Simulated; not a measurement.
# Sb2Au2Na4, a composed functional: a self-consistent calculation at fixed positions

Program: an electronic-structure code (development build), plane waves with its own PAW datasets. The cell is a slab in vacuum. It was generated, and needn't be a real material.

## Input

Lengths are in Å, energies in eV and positions fractional. Keys for the starting density, mixing and convergence are left out.

```yaml
crystal:
  lattice:
    - [6.027918, 0.0, 0.0]
    - [1.193857, -5.705009, 0.0]
    - [0.0, 0.0, 18.609735]
  atoms:
    - { symbol: Sb, position: [0.804916, 0.211757, 0.04702] }
    - { symbol: Sb, position: [0.219645, 0.735132, 0.192696] }
    - { symbol: Au, position: [0.511561, 0.478268, 0.121195] }
    - { symbol: Au, position: [0.522836, 0.514005, 0.278855] }
    - { symbol: Na, position: [0.998708, 0.680913, 0.039261] }
    - { symbol: Na, position: [0.046787, 0.308238, 0.199181] }
    - { symbol: Na, position: [0.640263, 0.948374, 0.187541] }
    - { symbol: Na, position: [0.358878, 0.023718, 0.041698] }
kpoints:
  mp_grid: { grid: [3, 3, 1], shift: [0.5, 0.0, 0.0] }
magnetization:
  spin_polarized: false
scf:
  occupations: { method: fermi_dirac }
  lower_state_search: "off"
hamiltonian:
  pseudopotentials: { kind: paw }
  xc: { exchange: r2scan, correlation: pbesol }
basis:
  ecutwfc: 500
```

## Result

- Free energy: -45334.6478 eV per cell, -5666.8310 eV per atom (its zero depends on the PAW datasets)
- Energy extrapolated to zero smearing: -45334.6449 eV per cell
- Valence electrons: 104
- k-points at the start of the run: 5
- Spin: not polarised

Electrons near each atom are the smooth valence density's integral over a sphere (radii in Å: Sb 1.40, Au 1.40, Na 1.40). The spheres may overlap, only waves up to 11 Å⁻¹ are summed, and the values aren't ionic charges.

| Atom | Electrons |
|---|---|
| Sb 1 | 13.21 |
| Sb 2 | 13.31 |
| Au 3 | 18.05 |
| Au 4 | 17.82 |
| Na 5 | 8.22 |
| Na 6 | 8.24 |
| Na 7 | 8.23 |
| Na 8 | 8.20 |

Long-wave Fourier components of the smooth valence density, as its integral over the cell times exp(-iG·r), in electrons:

| h k l | d, Å | Re | Im |
|---|---|---|---|
| 0 0 1 | 18.610 | 52.9 | -70.6 |
| 0 0 2 | 9.305 | -12.8 | -48.3 |
| 0 0 3 | 6.203 | -8.04 | -5.95 |
| 1 0 0 | 5.900 | -20.7 | 0.97 |
| 0 1 0 | 5.705 | -21.7 | 0.48 |
| 1 0 1 | 5.624 | -3.86 | 24.1 |
| 1 0 -1 | 5.624 | 2.65 | -17.1 |
| 0 1 1 | 5.455 | 4.92 | 16.9 |
| 0 1 -1 | 5.455 | -4.88 | -26.8 |
| 1 0 2 | 4.983 | 14.5 | 13.3 |
| 1 0 -2 | 4.983 | 16.9 | 4.94 |
| 0 1 2 | 4.864 | 16.8 | -7.87 |
| 0 1 -2 | 4.864 | 19.0 | -14.4 |
| 0 0 4 | 4.652 | 12.3 | -9.05 |

This state isn't known to be the ground state.
